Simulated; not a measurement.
# HgAg2I4, PBEsol: a self-consistent calculation at fixed positions

Program: an electronic-structure code (development build), plane waves with its own PAW datasets. The cell is strained, with displaced atoms. It was generated, and needn't be a real material.

## Input

Lengths are in Å, energies in eV and positions fractional. Keys for the starting density, mixing and convergence are left out.

```yaml
crystal:
  lattice:
    - [6.554564, -0.013295, 0.020789]
    - [-0.013295, 6.512696, 0.010226]
    - [0.020789, 0.010226, 6.554329]
  atoms:
    - { symbol: Hg, position: [0.007524, 0.988386, 0.989621] }
    - { symbol: Ag, position: [0.01537, 0.46357, 0.525359] }
    - { symbol: Ag, position: [0.483338, 0.022192, 0.510953] }
    - { symbol: I, position: [0.307607, 0.266973, 0.253304] }
    - { symbol: I, position: [0.276275, 0.69693, 0.756164] }
    - { symbol: I, position: [0.728638, 0.74262, 0.235401] }
    - { symbol: I, position: [0.73135, 0.26034, 0.777824] }
kpoints:
  mp_grid: { grid: [3, 3, 3], shift: [0.5, 0.5, 0.5] }
magnetization:
  spin_polarized: false
scf:
  occupations: { method: cold, width: 0.0265 }
  lower_state_search: "off"
hamiltonian:
  pseudopotentials: { kind: paw }
  xc: pbesol
basis:
  ecutwfc: 420
```

## Result

- Free energy: -58442.6902 eV per cell, -8348.9557 eV per atom (its zero depends on the PAW datasets)
- Energy extrapolated to zero smearing: -58442.6902 eV per cell
- Valence electrons: 126
- k-points at the start of the run: 14
- Spin: not polarised

Electrons near each atom are the smooth valence density's integral over a sphere (radii in Å: Hg 1.40, Ag 1.40, I 1.40). The spheres may overlap, only waves up to 11 Å⁻¹ are summed, and the values aren't ionic charges.

| Atom | Electrons |
|---|---|
| Hg 1 | 18.41 |
| Ag 2 | 17.93 |
| Ag 3 | 17.99 |
| I 4 | 15.07 |
| I 5 | 15.04 |
| I 6 | 15.02 |
| I 7 | 15.05 |

Long-wave Fourier components of the smooth valence density, as its integral over the cell times exp(-iG·r), in electrons:

| h k l | d, Å | Re | Im |
|---|---|---|---|
| 1 0 0 | 6.554 | 6.31 | -3.35 |
| 0 0 1 | 6.554 | -12.2 | 4.84 |
| 0 1 0 | 6.513 | 9.90 | -5.68 |
| 1 0 1 | 4.649 | 16.9 | 10.9 |
| 1 -1 0 | 4.629 | -12.9 | 1.06 |
| 0 1 1 | 4.627 | 16.3 | 3.07 |
| 1 0 -1 | 4.620 | 14.4 | 0.42 |
| 0 1 -1 | 4.612 | 14.0 | 10.1 |
| 1 1 0 | 4.610 | -13.9 | 5.44 |
| 1 -1 1 | 3.785 | 34.5 | -50.6 |
| 1 1 1 | 3.783 | 45.8 | 45.2 |
| 1 -1 -1 | 3.777 | 46.4 | 44.9 |
| 1 1 -1 | 3.759 | 43.9 | -41.9 |
| 2 0 0 | 3.277 | 0.12 | 4.26 |

This state isn't known to be the ground state.
